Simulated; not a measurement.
# N4GeC, PBEsol: a self-consistent calculation at fixed positions

Program: an electronic-structure code (development build), plane waves with its own PAW datasets. The cell is a crystal's, with a point defect. It was generated, and needn't be a real material.

## Input

Lengths are in Å, energies in eV and positions fractional. Keys for the starting density, mixing and convergence are left out.

```yaml
crystal:
  lattice:
    - [4.38669, 0.000309, 0.000276]
    - [0.000279, 3.967641, -0.00017]
    - [0.000166, -0.000113, 2.633835]
  atoms:
    - { symbol: "N", position: [0.65551, 0.256127, 0.998765] }
    - { symbol: "N", position: [0.342305, 0.758737, 0.017593] }
    - { symbol: "N", position: [0.155893, 0.246678, 0.508674] }
    - { symbol: "N", position: [0.843598, 0.752624, 0.499336] }
    - { symbol: Ge, position: [0.003962, 0.992757, 0.010672] }
    - { symbol: C, position: [0.499357, 0.503311, 0.513762] }
kpoints:
  mp_grid: { grid: [4, 5, 7], shift: [0.5, 0.0, 0.0] }
magnetization:
  spin_polarized: false
scf:
  occupations: { method: fermi_dirac }
  lower_state_search: "off"
hamiltonian:
  pseudopotentials: { kind: paw }
  xc: pbesol
basis:
  ecutwfc: 420
```

## Result

- Free energy: -6000.5470 eV per cell, -1000.0912 eV per atom (its zero depends on the PAW datasets)
- Energy extrapolated to zero smearing: -6000.4913 eV per cell
- Valence electrons: 38
- k-points at the start of the run: 70
- Spin: not polarised

Electrons near each atom are the smooth valence density's integral over a sphere (radii in Å: N 1.02, Ge 1.40, C 1.06). The spheres may overlap, only waves up to 11 Å⁻¹ are summed, and the values aren't ionic charges.

| Atom | Electrons |
|---|---|
| N 1 | 4.72 |
| N 2 | 4.81 |
| N 3 | 4.98 |
| N 4 | 5.03 |
| Ge 5 | 16.23 |
| C 6 | 3.63 |

Long-wave Fourier components of the smooth valence density, as its integral over the cell times exp(-iG·r), in electrons:

| h k l | d, Å | Re | Im |
|---|---|---|---|
| 1 0 0 | 4.387 | 8.60 | -0.32 |
| 0 1 0 | 3.968 | 8.50 | 0.57 |
| 1 1 0 | 2.943 | 11.4 | -0.07 |
| 1 -1 0 | 2.942 | 11.6 | -0.90 |
| 0 0 1 | 2.634 | 7.05 | -0.60 |
| 1 0 1 | 2.258 | 3.85 | -0.68 |
| 1 0 -1 | 2.258 | 4.11 | 0.22 |
| 0 1 -1 | 2.194 | 8.67 | 0.98 |
| 0 1 1 | 2.194 | 9.53 | -0.33 |
| 2 0 0 | 2.193 | 5.58 | -0.40 |
| 0 2 0 | 1.984 | 0.27 | 0.98 |
| 1 -1 1 | 1.963 | -0.37 | -0.84 |
| 1 1 1 | 1.963 | 12.6 | -0.60 |
| 1 1 -1 | 1.962 | 12.7 | 0.68 |

This state isn't known to be the ground state.
